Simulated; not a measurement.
# Fe4H4O8, r2SCAN: a self-consistent calculation at fixed positions

Program: an electronic-structure code (development build), plane waves with its own PAW datasets. The cell matches entry 9002159 of the Crystallography Open Database, at 1.040 times its volume per atom.

## Input

Lengths are in Å, energies in eV and positions fractional. Keys for the starting density, mixing and convergence are left out.

```yaml
crystal:
  lattice:
    - [10.04819302, 0.0, 0.0]
    - [0.0, 3.05409796, 0.0]
    - [0.0, 0.0, 4.64324599]
  atoms:
    - { symbol: Fe, position: [0.1459, 0.25, 0.9511] }
    - { symbol: Fe, position: [0.3541, 0.75, 0.4511] }
    - { symbol: Fe, position: [0.6459, 0.25, 0.5489] }
    - { symbol: Fe, position: [0.8541, 0.75, 0.0489] }
    - { symbol: H, position: [0.895, 0.25, 0.589] }
    - { symbol: H, position: [0.605, 0.75, 0.089] }
    - { symbol: H, position: [0.395, 0.25, 0.911] }
    - { symbol: H, position: [0.105, 0.75, 0.411] }
    - { symbol: O, position: [0.8006, 0.25, 0.286] }
    - { symbol: O, position: [0.6994, 0.75, 0.786] }
    - { symbol: O, position: [0.3006, 0.25, 0.214] }
    - { symbol: O, position: [0.1994, 0.75, 0.714] }
    - { symbol: O, position: [0.9501, 0.25, 0.791] }
    - { symbol: O, position: [0.5499, 0.75, 0.291] }
    - { symbol: O, position: [0.4501, 0.25, 0.709] }
    - { symbol: O, position: [0.0499, 0.75, 0.209] }
kpoints:
  mp_grid: { grid: [2, 6, 4], shift: [0.0, 0.0, 0.0] }
magnetization:
  spin_polarized: false
scf:
  occupations: { method: fermi_dirac }
  lower_state_search: "off"
hamiltonian:
  pseudopotentials: { kind: paw }
  xc: r2scan
basis:
  ecutwfc: 500
```

## Result

- Free energy: -22550.2875 eV per cell, -1409.3930 eV per atom (its zero depends on the PAW datasets)
- Energy extrapolated to zero smearing: -22550.0699 eV per cell
- Valence electrons: 116
- k-points at the start of the run: 24
- Spin: not polarised

Electrons near each atom are the smooth valence density's integral over a sphere (radii in Å: Fe 1.40, H 0.66, O 0.95). The spheres may overlap, only waves up to 11 Å⁻¹ are summed, and the values aren't ionic charges.

| Atom | Electrons |
|---|---|
| Fe 1 | 15.87 |
| Fe 2 | 15.87 |
| Fe 3 | 15.87 |
| Fe 4 | 15.87 |
| H 5 | 0.79 |
| H 6 | 0.79 |
| H 7 | 0.79 |
| H 8 | 0.79 |
| O 9 | 5.65 |
| O 10 | 5.65 |
| O 11 | 5.65 |
| O 12 | 5.65 |
| O 13 | 5.74 |
| O 14 | 5.74 |
| O 15 | 5.74 |
| O 16 | 5.74 |

Long-wave Fourier components of the smooth valence density, as its integral over the cell times exp(-iG·r), in electrons:

| h k l | d, Å | Re | Im |
|---|---|---|---|
| 2 0 0 | 5.024 | -13.4 | 0.00 |
| 1 0 1 | 4.215 | 32.1 | 0.00 |
| 1 0 -1 | 4.215 | 32.1 | 0.00 |
| 2 0 1 | 3.410 | 13.0 | 0.00 |
| 2 0 -1 | 3.410 | -13.0 | 0.00 |
| 3 0 1 | 2.716 | -31.5 | 0.00 |
| 3 0 -1 | 2.716 | -31.5 | 0.00 |
| 2 1 0 | 2.610 | -19.4 | 0.00 |
| 2 -1 0 | 2.610 | 19.4 | 0.00 |
| 0 1 1 | 2.552 | 13.2 | 0.00 |
| 0 1 -1 | 2.552 | -13.2 | 0.00 |
| 4 0 0 | 2.512 | -27.0 | 0.00 |
| 1 1 1 | 2.473 | -33.1 | 0.00 |
| 1 1 -1 | 2.473 | -33.1 | 0.00 |

This state isn't known to be the ground state.
